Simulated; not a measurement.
# CrF2, a composed functional: a self-consistent calculation at fixed positions

Program: an electronic-structure code (development build), plane waves with its own PAW datasets. The cell is a known structure type with other elements put in, at an estimated volume. It was generated, and needn't be a real material.

## Input

Lengths are in Å, energies in eV and positions fractional. Keys for the starting density, mixing and convergence are left out.

```yaml
crystal:
  lattice:
    - [0.0, 2.412131, 2.412131]
    - [2.412131, 0.0, 2.412131]
    - [2.412131, 2.412131, 0.0]
  atoms:
    - { symbol: Cr, position: [0.0, 0.0, 0.0], spin: 3.0 }
    - { symbol: F, position: [0.25, 0.25, 0.25] }
    - { symbol: F, position: [0.75, 0.75, 0.75] }
kpoints:
  mp_grid: { grid: [4, 4, 4], shift: [0, 0, 0] }
magnetization:
  spin_polarized: true
scf:
  occupations: { method: methfessel_paxton, width: 0.0183 }
hamiltonian:
  pseudopotentials: { kind: paw }
  xc:
    exchange: pbe
    correlation: pbe
    exx: { coeff: 0.245, omega: 0.225 }
basis:
  ecutwfc: 420
```

## Result

The hybrid ran on the mesh above. Its free energy and density were then corrected to a 6×6×6 mesh, by adding the change that a PBE run showed between the two meshes.

- Free energy: -4994.0301 eV per cell, -1664.6767 eV per atom (its zero depends on the PAW datasets)
- Valence electrons: 28
- Spin: collinear
- Total spin moment of the cell: about 4.0 μB

Electrons near each atom are the smooth valence density's integral over a sphere (radii in Å: Cr 1.40, F 0.96). The spheres may overlap, only waves up to 11 Å⁻¹ are summed, and the values aren't ionic charges. The spin moments are the program's own, from other spheres that don't overlap.

| Atom | Electrons | Spin moment, μB |
|---|---|---|
| Cr 1 | 13.53 | 3.28 |
| F 2 | 6.87 | 0.08 |
| F 3 | 6.87 | 0.08 |

Long-wave Fourier components of the smooth valence density, as its integral over the cell times exp(-iG·r), in electrons:

| h k l | d, Å | Re | Im |
|---|---|---|---|
| 0 0 1 | 2.785 | 9.07 | 0.00 |
| 0 1 0 | 2.785 | 8.97 | 0.00 |
| 1 0 0 | 2.785 | 8.97 | 0.00 |
| 1 1 1 | 2.785 | 8.97 | 0.00 |
| 0 1 1 | 2.412 | -1.54 | 0.00 |
| 1 0 1 | 2.412 | -1.54 | 0.00 |
| 1 1 0 | 2.412 | -1.54 | 0.00 |
| 0 1 -1 | 1.706 | 12.3 | 0.00 |
| 1 0 -1 | 1.706 | 12.3 | 0.00 |
| 1 1 2 | 1.706 | 12.3 | 0.00 |
| 1 -1 0 | 1.706 | 12.1 | 0.00 |
| 1 2 1 | 1.706 | 12.1 | 0.00 |
| 2 1 1 | 1.706 | 12.1 | 0.00 |
| 0 1 2 | 1.455 | 4.47 | 0.00 |

This state isn't known to be the ground state.
